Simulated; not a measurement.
# Ca2Mg4As4, PBEsol: a self-consistent calculation at fixed positions

Program: an electronic-structure code (development build), plane waves with its own PAW datasets. The cell is strained, with displaced atoms. It was generated, and needn't be a real material.

## Input

Lengths are in Å, energies in eV and positions fractional. Keys for the starting density, mixing and convergence are left out.

```yaml
crystal:
  lattice:
    - [6.237916, 3.59825, -0.041125]
    - [-2.169361, 3.754231, 0.015078]
    - [-0.046166, 0.001949, 7.0657]
  atoms:
    - { symbol: Ca, position: [0.990101, 0.995885, 0.005375] }
    - { symbol: Ca, position: [0.501112, 0.508659, 0.011225] }
    - { symbol: Mg, position: [0.159333, 0.515978, 0.6304] }
    - { symbol: Mg, position: [0.674177, 0.996984, 0.625228] }
    - { symbol: Mg, position: [0.336484, 0.007594, 0.362923] }
    - { symbol: Mg, position: [0.833871, 0.519784, 0.375093] }
    - { symbol: As, position: [0.176012, 0.498506, 0.25013] }
    - { symbol: As, position: [0.664412, 0.994408, 0.245627] }
    - { symbol: As, position: [0.333966, 0.006087, 0.751621] }
    - { symbol: As, position: [0.835062, 0.51032, 0.753202] }
kpoints:
  mp_grid: { grid: [3, 4, 3], shift: [0.5, 0.0, 0.5] }
magnetization:
  spin_polarized: false
scf:
  occupations: { method: fermi_dirac }
  lower_state_search: "off"
hamiltonian:
  pseudopotentials: { kind: paw }
  xc: pbesol
basis:
  ecutwfc: 420
```

## Result

- Free energy: -30496.8451 eV per cell, -3049.6845 eV per atom (its zero depends on the PAW datasets)
- Energy extrapolated to zero smearing: -30496.8449 eV per cell
- Valence electrons: 120
- k-points at the start of the run: 19
- Spin: not polarised

Electrons near each atom are the smooth valence density's integral over a sphere (radii in Å: Ca 1.40, Mg 1.40, As 1.40). The spheres may overlap, only waves up to 11 Å⁻¹ are summed, and the values aren't ionic charges.

| Atom | Electrons |
|---|---|
| Ca 1 | 8.45 |
| Ca 2 | 8.47 |
| Mg 3 | 9.12 |
| Mg 4 | 9.10 |
| Mg 5 | 9.14 |
| Mg 6 | 9.09 |
| As 7 | 14.29 |
| As 8 | 14.31 |
| As 9 | 14.23 |
| As 10 | 14.30 |

Long-wave Fourier components of the smooth valence density, as the integral over the cell of the density times exp(-iG·r), in electrons:

| h k l | d, Å | Re | Im |
|---|---|---|---|
| 1 0 0 | 7.201 | -0.23 | 0.53 |
| 0 0 1 | 7.065 | -6.99 | -1.11 |
| 1 0 -1 | 5.072 | 0.17 | -2.02 |
| 1 0 1 | 5.015 | -1.48 | 2.13 |
| 0 1 0 | 4.336 | 0.10 | 2.84 |
| 1 -1 0 | 3.716 | -23.0 | -0.34 |
| 1 1 0 | 3.713 | -27.3 | 2.00 |
| 0 1 1 | 3.707 | 0.17 | -0.85 |
| 0 1 -1 | 3.684 | 0.68 | -0.19 |
| 2 0 0 | 3.600 | -25.3 | 1.68 |
| 0 0 2 | 3.533 | -33.9 | -1.33 |
| 1 -1 -1 | 3.305 | 1.82 | 2.47 |
| 1 1 1 | 3.287 | 40.7 | -1.14 |
| 1 1 -1 | 3.287 | 3.85 | -0.43 |

This state isn't known to be the ground state.
